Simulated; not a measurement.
# ErCd3, a composed functional: a self-consistent calculation at fixed positions

Program: an electronic-structure code (development build), plane waves with its own PAW datasets. The cell is a known structure type with other elements put in, at an estimated volume. It was generated, and needn't be a real material.

## Input

Lengths are in Å, energies in eV and positions fractional. Keys for the starting density, mixing and convergence are left out.

```yaml
crystal:
  lattice:
    - [4.388766, 0.0, 0.0]
    - [0.0, 4.388766, 0.0]
    - [0.0, 0.0, 4.388766]
  atoms:
    - { symbol: Er, position: [0.0, 0.0, 0.0] }
    - { symbol: Cd, position: [0.0, 0.5, 0.5] }
    - { symbol: Cd, position: [0.5, 0.0, 0.5] }
    - { symbol: Cd, position: [0.5, 0.5, 0.0] }
kpoints:
  mp_grid: { grid: [3, 3, 3], shift: [0, 0, 0] }
magnetization:
  spin_polarized: false
scf:
  occupations: { method: fermi_dirac }
hamiltonian:
  pseudopotentials: { kind: paw }
  xc: { preset: r2scan0, exx: 0.262 }
basis:
  ecutwfc: 500
```

## Result

The hybrid ran on the mesh above. Its free energy and density were then corrected to a 4×4×4 mesh, by adding the change that an r2SCAN run showed between the two meshes.

- Free energy: -36894.7784 eV per cell, -9223.6946 eV per atom (its zero depends on the PAW datasets)
- Valence electrons: 82
- k-points at the start of the run: 4
- Spin: not polarised

Electrons near each atom are the smooth valence density's integral over a sphere (radii in Å: Er 1.40, Cd 1.40). The spheres may overlap, only waves up to 11 Å⁻¹ are summed, and the values aren't ionic charges.

| Atom | Electrons |
|---|---|
| Er 1 | 20.13 |
| Cd 2 | 18.87 |
| Cd 3 | 18.87 |
| Cd 4 | 18.87 |

Long-wave Fourier components of the smooth valence density, as the integral over the cell of the density times exp(-iG·r), in electrons:

| h k l | d, Å | Re | Im |
|---|---|---|---|
| 0 0 1 | 4.389 | 1.33 | 0.00 |
| 0 1 0 | 4.389 | 1.33 | 0.00 |
| 1 0 0 | 4.389 | 1.33 | 0.00 |
| 0 1 1 | 3.103 | 1.11 | 0.00 |
| 0 1 -1 | 3.103 | 1.11 | 0.00 |
| 1 0 1 | 3.103 | 1.11 | 0.00 |
| 1 0 -1 | 3.103 | 1.11 | 0.00 |
| 1 1 0 | 3.103 | 1.11 | 0.00 |
| 1 -1 0 | 3.103 | 1.11 | 0.00 |
| 1 1 1 | 2.534 | 48.3 | 0.00 |
| 1 1 -1 | 2.534 | 48.3 | 0.00 |
| 1 -1 1 | 2.534 | 48.3 | 0.00 |
| 1 -1 -1 | 2.534 | 48.3 | 0.00 |
| 0 0 2 | 2.194 | 42.3 | 0.00 |

This state isn't known to be the ground state. Spin polarisation was switched off, and a magnetic state may lie much lower.
